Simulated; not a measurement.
# O3PbTi, a composed functional: a self-consistent calculation at fixed positions

Program: an electronic-structure code (development build), plane waves with its own PAW datasets. The cell is strained, with displaced atoms. It was generated, and needn't be a real material.

## Input

Lengths are in Å, energies in eV and positions fractional. Keys for the starting density, mixing and convergence are left out.

```yaml
crystal:
  lattice:
    - [3.81065043, 0.08521025, 0.01041014]
    - [0.08521025, 3.7842845, -0.05256009]
    - [0.01102585, -0.0556688, 4.1713278]
  atoms:
    - { symbol: O, position: [0.5020509, 0.99894176, 0.61502311] }
    - { symbol: O, position: [0.99357464, 0.49411887, 0.6137507] }
    - { symbol: O, position: [0.49230146, 0.49086478, 0.13453557] }
    - { symbol: Pb, position: [0.007758, 0.00487622, 0.99924431] }
    - { symbol: Ti, position: [0.50244603, 0.49942359, 0.52791078], spin: 1.0 }
kpoints:
  mp_grid: { grid: [3, 3, 3], shift: [0, 0, 0] }
magnetization:
  spin_polarized: true
scf:
  occupations: { method: fermi_dirac }
hamiltonian:
  pseudopotentials: { kind: paw }
  xc:
    exchange: pbe
    correlation: pbe
    exx: [{ coeff: 0.308, omega: 1.164 }, { coeff: 0.072 }]
basis:
  ecutwfc: 420
```

## Result

The hybrid ran on the mesh above. Its free energy and density were then corrected to a 5×5×4 mesh, by adding the change that a PBE run showed between the two meshes.

- Free energy: -16113.3971 eV per cell, -3222.6794 eV per atom (its zero depends on the PAW datasets)
- Valence electrons: 44
- k-points at the start of the run: 14
- Spin: collinear, with every site's spin moment under 0.01 μB

Electrons near each atom are the smooth valence density's integral over a sphere (radii in Å: O 0.95, Pb 1.40, Ti 1.40). The spheres may overlap, only waves up to 11 Å⁻¹ are summed, and the values aren't ionic charges.

| Atom | Electrons |
|---|---|
| O 1 | 5.79 |
| O 2 | 5.79 |
| O 3 | 5.84 |
| Pb 4 | 11.87 |
| Ti 5 | 12.75 |

Long-wave Fourier components of the smooth valence density, as the integral over the cell of the density times exp(-iG·r), in electrons:

| h k l | d, Å | Re | Im |
|---|---|---|---|
| 0 0 1 | 4.170 | -3.45 | 4.52 |
| 1 0 0 | 3.808 | -4.33 | -0.28 |
| 0 1 0 | 3.780 | -4.31 | -0.75 |
| 0 1 -1 | 2.840 | 11.0 | -2.36 |
| 1 0 1 | 2.821 | 10.5 | 1.29 |
| 1 0 -1 | 2.803 | 11.1 | -2.78 |
| 0 1 1 | 2.763 | 10.6 | 1.82 |
| 1 1 0 | 2.745 | 9.12 | -0.47 |
| 1 -1 0 | 2.624 | 8.73 | -0.21 |
| 1 1 -1 | 2.309 | 7.26 | 6.67 |
| 1 1 1 | 2.277 | 8.06 | -6.38 |
| 1 -1 1 | 2.245 | 7.42 | -6.45 |
| 1 -1 -1 | 2.198 | 7.26 | 6.18 |
| 0 0 2 | 2.085 | 9.76 | -11.4 |

This state isn't known to be the ground state. A hybrid can settle in a wrong state on a partly filled d or f shell, so these values are doubtful.
